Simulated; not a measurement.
# IrLa2In8, a composed functional: a self-consistent calculation at fixed positions

Program: an electronic-structure code (development build), plane waves with its own PAW datasets. The cell is strained, with displaced atoms. It was generated, and needn't be a real material.

## Input

Lengths are in Å, energies in eV and positions fractional. Keys for the starting density, mixing and convergence are left out.

```yaml
crystal:
  lattice:
    - [4.839404, 0.134049, -0.021627]
    - [0.134049, 4.926321, -0.026328]
    - [-0.05658, -0.068879, 12.155045]
  atoms:
    - { symbol: Ir, position: [0.987514, 0.998498, 0.498048] }
    - { symbol: La, position: [0.991871, 0.997277, 0.807071] }
    - { symbol: La, position: [0.995964, 0.002079, 0.19357] }
    - { symbol: In, position: [0.509323, 0.005965, 0.003219] }
    - { symbol: In, position: [0.00732, 0.491458, 0.003009] }
    - { symbol: In, position: [0.005653, 0.498368, 0.617743] }
    - { symbol: In, position: [0.499287, 0.999187, 0.619293] }
    - { symbol: In, position: [0.003238, 0.500408, 0.379076] }
    - { symbol: In, position: [0.48499, 0.996804, 0.378794] }
    - { symbol: In, position: [0.514768, 0.505133, 0.810282] }
    - { symbol: In, position: [0.503916, 0.499898, 0.200397] }
kpoints:
  mp_grid: { grid: [4, 4, 2], shift: [0.0, 0.5, 0.5] }
magnetization:
  spin_polarized: false
scf:
  occupations: { method: fermi_dirac }
  lower_state_search: "off"
hamiltonian:
  pseudopotentials: { kind: paw }
  xc: { exchange: r2scan, correlation: pbe }
basis:
  ecutwfc: 500
```

## Result

- Free energy: -69371.9722 eV per cell, -6306.5429 eV per atom (its zero depends on the PAW datasets)
- Energy extrapolated to zero smearing: -69371.9102 eV per cell
- Valence electrons: 143
- k-points at the start of the run: 16
- Spin: not polarised

Electrons near each atom are the smooth valence density's integral over a sphere (radii in Å: Ir 1.40, La 1.40, In 1.40). The spheres may overlap, only waves up to 11 Å⁻¹ are summed, and the values aren't ionic charges.

| Atom | Electrons |
|---|---|
| Ir 1 | 15.90 |
| La 2 | 8.21 |
| La 3 | 8.23 |
| In 4 | 11.40 |
| In 5 | 11.40 |
| In 6 | 11.43 |
| In 7 | 11.45 |
| In 8 | 11.45 |
| In 9 | 11.47 |
| In 10 | 11.39 |
| In 11 | 11.40 |

Long-wave Fourier components of the smooth valence density, as its integral over the cell times exp(-iG·r), in electrons:

| h k l | d, Å | Re | Im |
|---|---|---|---|
| 0 0 1 | 12.154 | -12.3 | -1.28 |
| 0 0 2 | 6.077 | 10.4 | 0.74 |
| 0 1 0 | 4.920 | 7.73 | -0.28 |
| 1 0 0 | 4.834 | 7.61 | 1.40 |
| 0 1 -1 | 4.578 | -15.1 | -1.13 |
| 0 1 1 | 4.544 | -15.8 | -0.94 |
| 1 0 -1 | 4.505 | -14.3 | 0.78 |
| 1 0 1 | 4.478 | -16.8 | 0.77 |
| 0 0 3 | 4.051 | 3.33 | 0.67 |
| 0 1 -2 | 3.844 | 18.2 | -0.28 |
| 0 1 2 | 3.804 | 16.9 | -1.57 |
| 1 0 -2 | 3.799 | 17.8 | 0.39 |
| 1 0 2 | 3.767 | 17.9 | -0.61 |
| 1 1 0 | 3.547 | -12.8 | 0.25 |

This state isn't known to be the ground state.
